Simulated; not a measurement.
# Ag4S6Ge2, PBE: a self-consistent calculation at fixed positions

Program: an electronic-structure code (development build), plane waves with its own PAW datasets. The cell is a slab in vacuum. It was generated, and needn't be a real material.

## Input

Lengths are in Å, energies in eV and positions fractional. Keys for the starting density, mixing and convergence are left out.

```yaml
crystal:
  lattice:
    - [6.980283, 0.0, 0.0]
    - [3.470967, 6.314535, 0.0]
    - [0.0, 0.0, 20.74914518]
  atoms:
    - { symbol: Ag, position: [0.026753, 0.293143, 0.61729154] }
    - { symbol: Ag, position: [0.028633, 0.677846, 0.46040863] }
    - { symbol: Ag, position: [0.729088, 0.985191, 0.62011685] }
    - { symbol: Ag, position: [0.316097, 0.99926, 0.46239675] }
    - { symbol: S, position: [0.341256, 0.666922, 0.51129398] }
    - { symbol: S, position: [0.686098, 0.313926, 0.35395752] }
    - { symbol: S, position: [0.952555, 0.33491, 0.48604014] }
    - { symbol: S, position: [0.074352, 0.654631, 0.63989399] }
    - { symbol: S, position: [0.692218, 0.03918, 0.48659429] }
    - { symbol: S, position: [0.374026, 0.925401, 0.64604248] }
    - { symbol: Ge, position: [0.440302, 0.570518, 0.62680159] }
    - { symbol: Ge, position: [0.603687, 0.401869, 0.46702687] }
kpoints:
  mp_grid: { grid: [3, 3, 1], shift: [0.5, 0.0, 0.0] }
magnetization:
  spin_polarized: false
scf:
  occupations: { method: fermi_dirac }
hamiltonian:
  pseudopotentials: { kind: paw }
  xc: pbe
basis:
  ecutwfc: 420
```

## Result

- Free energy: -44361.6083 eV per cell, -3696.8007 eV per atom (its zero depends on the PAW datasets)
- Energy extrapolated to zero smearing: -44361.4358 eV per cell
- Valence electrons: 140
- k-points at the start of the run: 5
- Spin: not polarised

Electrons near each atom are the smooth valence density's integral over a sphere (radii in Å: Ag 1.40, S 1.32, Ge 1.40). The spheres may overlap, only waves up to 11 Å⁻¹ are summed, and the values aren't ionic charges.

| Atom | Electrons |
|---|---|
| Ag 1 | 17.80 |
| Ag 2 | 17.94 |
| Ag 3 | 17.85 |
| Ag 4 | 17.89 |
| S 5 | 5.51 |
| S 6 | 4.97 |
| S 7 | 5.24 |
| S 8 | 5.21 |
| S 9 | 5.16 |
| S 10 | 5.14 |
| Ge 11 | 12.73 |
| Ge 12 | 13.15 |

Long-wave Fourier components of the smooth valence density, as the integral over the cell of the density times exp(-iG·r), in electrons:

| h k l | d, Å | Re | Im |
|---|---|---|---|
| 0 0 1 | 20.749 | -116 | 27.5 |
| 0 0 2 | 10.375 | 59.6 | -31.8 |
| 0 0 3 | 6.916 | -6.40 | 6.54 |
| 0 1 0 | 6.314 | 0.15 | -0.70 |
| 1 0 0 | 6.117 | 2.31 | -0.87 |
| 1 1 0 | 6.101 | 8.31 | 0.71 |
| 0 1 1 | 6.041 | -1.15 | 2.46 |
| 0 1 -1 | 6.041 | 0.93 | -3.59 |
| 1 0 1 | 5.867 | -2.63 | 5.23 |
| 1 0 -1 | 5.867 | -2.21 | -0.21 |
| 1 1 1 | 5.854 | -6.49 | -4.02 |
| 1 1 -1 | 5.854 | -6.24 | 3.09 |
| 0 1 2 | 5.394 | -1.91 | 0.25 |
| 0 1 -2 | 5.394 | 1.72 | 7.32 |

This state isn't known to be the ground state.
